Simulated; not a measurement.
# Pb2I2F2, PBE: a self-consistent calculation at fixed positions

Program: an electronic-structure code (development build), plane waves with its own PAW datasets. The cell is strained, with displaced atoms. It was generated, and needn't be a real material.

## Input

Lengths are in Å, energies in eV and positions fractional. Keys for the starting density, mixing and convergence are left out.

```yaml
crystal:
  lattice:
    - [4.235344, -0.035714, -0.11983]
    - [-0.035714, 4.289188, 0.021215]
    - [-0.248857, 0.044059, 9.23886]
  atoms:
    - { symbol: Pb, position: [0.261957, 0.252544, 0.160245] }
    - { symbol: Pb, position: [0.737891, 0.749168, 0.837664] }
    - { symbol: I, position: [0.256518, 0.240823, 0.669867] }
    - { symbol: I, position: [0.75594, 0.744094, 0.336615] }
    - { symbol: F, position: [0.746181, 0.253982, 0.999496] }
    - { symbol: F, position: [0.251595, 0.74468, 0.998788] }
kpoints:
  mp_grid: { grid: [4, 4, 2], shift: [0.0, 0.0, 0.5] }
magnetization:
  spin_polarized: false
scf:
  occupations: { method: fermi_dirac }
  lower_state_search: "off"
hamiltonian:
  pseudopotentials: { kind: paw }
  xc: pbe
basis:
  ecutwfc: 420
```

## Result

- Free energy: -40458.7705 eV per cell, -6743.1284 eV per atom (its zero depends on the PAW datasets)
- Energy extrapolated to zero smearing: -40458.7705 eV per cell
- Valence electrons: 76
- k-points at the start of the run: 16
- Spin: not polarised

Electrons near each atom are the smooth valence density's integral over a sphere (radii in Å: Pb 1.40, I 1.40, F 0.96). The spheres may overlap, only waves up to 11 Å⁻¹ are summed, and the values aren't ionic charges.

| Atom | Electrons |
|---|---|
| Pb 1 | 11.73 |
| Pb 2 | 11.74 |
| I 3 | 15.09 |
| I 4 | 15.08 |
| F 5 | 6.65 |
| F 6 | 6.65 |

Long-wave Fourier components of the smooth valence density, as its integral over the cell times exp(-iG·r), in electrons:

| h k l | d, Å | Re | Im |
|---|---|---|---|
| 0 0 1 | 9.228 | 11.3 | 0.49 |
| 0 0 2 | 4.614 | -9.66 | 0.58 |
| 0 1 0 | 4.289 | -0.30 | 0.01 |
| 1 0 0 | 4.230 | -1.74 | 0.00 |
| 1 0 -1 | 3.928 | -6.62 | 0.31 |
| 0 1 1 | 3.903 | 5.00 | 0.55 |
| 0 1 -1 | 3.876 | -6.12 | -1.63 |
| 1 0 1 | 3.768 | 4.69 | -1.35 |
| 1 0 -2 | 3.207 | 33.0 | -0.16 |
| 0 1 2 | 3.155 | -32.7 | -0.25 |
| 0 1 -2 | 3.127 | 31.6 | 1.33 |
| 0 0 3 | 3.076 | 16.5 | -1.38 |
| 1 -1 0 | 3.037 | 24.2 | -1.71 |
| 1 0 2 | 3.036 | -30.7 | 1.23 |

This state isn't known to be the ground state.
